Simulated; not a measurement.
# Zn3Pt3, r2SCAN: a self-consistent calculation at fixed positions

Program: an electronic-structure code (development build), plane waves with its own PAW datasets. The cell is a known structure type with other elements put in, then strained and with its atoms displaced. It was generated, and needn't be a real material.

## Input

Lengths are in Å, energies in eV and positions fractional. Keys for the starting density, mixing and convergence are left out.

```yaml
crystal:
  lattice:
    - [2.395005, 4.150635, -0.004502]
    - [-2.38964, 4.147537, -0.006998]
    - [0.002066, -0.005495, 3.973158]
  atoms:
    - { symbol: Zn, position: [0.483336, 0.482633, 0.982571] }
    - { symbol: Zn, position: [0.49626, 0.985875, 0.024793] }
    - { symbol: Zn, position: [0.006587, 0.503442, 0.988795] }
    - { symbol: Pt, position: [0.995203, 0.994017, 0.000386] }
    - { symbol: Pt, position: [0.338342, 0.328031, 0.485269] }
    - { symbol: Pt, position: [0.679619, 0.662851, 0.513752] }
kpoints:
  mp_grid: { grid: [4, 4, 5], shift: [0.5, 0.5, 0.5] }
magnetization:
  spin_polarized: false
scf:
  occupations: { method: fermi_dirac }
  lower_state_search: "off"
hamiltonian:
  pseudopotentials: { kind: paw }
  xc: r2scan
basis:
  ecutwfc: 500
```

## Result

- Free energy: -47585.2819 eV per cell, -7930.8803 eV per atom (its zero depends on the PAW datasets)
- Energy extrapolated to zero smearing: -47585.2442 eV per cell
- Valence electrons: 90
- k-points at the start of the run: 40
- Spin: not polarised

Electrons near each atom are the smooth valence density's integral over a sphere (radii in Å: Zn 1.40, Pt 1.40). The spheres may overlap, only waves up to 11 Å⁻¹ are summed, and the values aren't ionic charges.

| Atom | Electrons |
|---|---|
| Zn 1 | 12.63 |
| Zn 2 | 12.62 |
| Zn 3 | 12.68 |
| Pt 4 | 17.30 |
| Pt 5 | 17.45 |
| Pt 6 | 17.38 |

Long-wave Fourier components of the smooth valence density, as its integral over the cell times exp(-iG·r), in electrons:

| h k l | d, Å | Re | Im |
|---|---|---|---|
| 1 1 0 | 4.149 | -10.6 | 2.94 |
| 1 0 0 | 4.147 | -9.04 | -0.51 |
| 0 1 0 | 4.143 | -9.56 | 0.15 |
| 0 0 1 | 3.973 | 15.3 | 0.12 |
| 1 1 -1 | 2.874 | 11.8 | 0.24 |
| 0 1 -1 | 2.871 | 13.9 | 3.49 |
| 1 0 -1 | 2.870 | 13.9 | -2.71 |
| 1 0 1 | 2.868 | 10.7 | -0.58 |
| 1 1 1 | 2.866 | 14.3 | 3.31 |
| 0 1 1 | 2.864 | 11.0 | -2.09 |
| 2 1 0 | 2.396 | 18.3 | -1.14 |
| 1 2 0 | 2.393 | 18.5 | -3.52 |
| 1 -1 0 | 2.392 | 18.0 | -0.91 |
| 2 2 0 | 2.075 | 19.5 | 4.63 |

This state isn't known to be the ground state.
